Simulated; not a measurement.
# Bi2Cl4Cu2S2, r2SCAN with spin-orbit coupling: a self-consistent calculation at fixed positions

Program: an electronic-structure code (development build), plane waves with its own PAW datasets. The cell matches entry 1537244 of the Crystallography Open Database, at 1.021 times its volume per atom.

## Input

Lengths are in Å, energies in eV and positions fractional. Keys for the starting density, mixing and convergence are left out.

```yaml
crystal:
  lattice:
    - [3.996045, 0.0, 0.0]
    - [1.998022, -6.436562, 0.0]
    - [0.0, 0.0, -8.65558]
  atoms:
    - { symbol: Bi, position: [0.2997, 0.4006, 0.75] }
    - { symbol: Bi, position: [0.7003, 0.5994, 0.25] }
    - { symbol: Cl, position: [0.35239, 0.29522, 0.43825] }
    - { symbol: Cl, position: [0.64761, 0.70478, 0.93825] }
    - { symbol: Cl, position: [0.64761, 0.70478, 0.56175] }
    - { symbol: Cl, position: [0.35239, 0.29522, 0.06175] }
    - { symbol: Cu, position: [0.0, 0.0, 0.5] }
    - { symbol: Cu, position: [0.0, 0.0, 0.0] }
    - { symbol: S, position: [0.93727, 0.12546, 0.75] }
    - { symbol: S, position: [0.06273, 0.87454, 0.25] }
kpoints:
  mp_grid: { grid: [5, 3, 2], shift: [0.5, 0.5, 0.5] }
magnetization:
  noncollinear: true
  spin_orbit: true
scf:
  occupations: { method: gaussian, width: 0.0983 }
hamiltonian:
  pseudopotentials: { kind: paw_fr }
  xc: r2scan
basis:
  ecutwfc: 500
```

## Result

- Free energy: -44164.2150 eV per cell, -4416.4215 eV per atom (its zero depends on the PAW datasets)
- Energy extrapolated to zero smearing: -44164.2150 eV per cell
- Valence electrons: 108
- k-points at the start of the run: 8
- Spin: spinor wavefunctions, with every site's spin moment under 0.01 μB

Electrons near each atom are the smooth valence density's integral over a sphere (radii in Å: Bi 1.40, Cl 1.28, Cu 1.40, S 1.32). The spheres may overlap, only waves up to 11 Å⁻¹ are summed, and the values aren't ionic charges.

| Atom | Electrons |
|---|---|
| Bi 1 | 12.61 |
| Bi 2 | 12.61 |
| Cl 3 | 6.20 |
| Cl 4 | 6.20 |
| Cl 5 | 6.20 |
| Cl 6 | 6.20 |
| Cu 7 | 18.34 |
| Cu 8 | 18.34 |
| S 9 | 5.37 |
| S 10 | 5.37 |

Long-wave Fourier components of the smooth valence density, as its integral over the cell times exp(-iG·r), in electrons:

| h k l | d, Å | Re | Im |
|---|---|---|---|
| 0 1 0 | 6.437 | 15.4 | 0.00 |
| 0 1 1 | 5.165 | 11.8 | 0.00 |
| 0 1 -1 | 5.165 | -11.8 | 0.00 |
| 0 0 2 | 4.328 | 18.5 | 0.00 |
| 1 0 0 | 3.816 | 21.6 | 0.00 |
| 1 1 0 | 3.816 | 21.6 | 0.00 |
| 0 1 2 | 3.591 | 38.0 | 0.00 |
| 0 1 -2 | 3.591 | 38.0 | 0.00 |
| 1 0 1 | 3.492 | 9.51 | 0.00 |
| 1 0 -1 | 3.492 | -9.51 | 0.00 |
| 1 1 1 | 3.492 | -9.51 | 0.00 |
| 1 1 -1 | 3.492 | 9.51 | 0.00 |
| 0 2 0 | 3.218 | 22.3 | 0.00 |
| 0 2 1 | 3.017 | -6.78 | 0.00 |

This state isn't known to be the ground state.
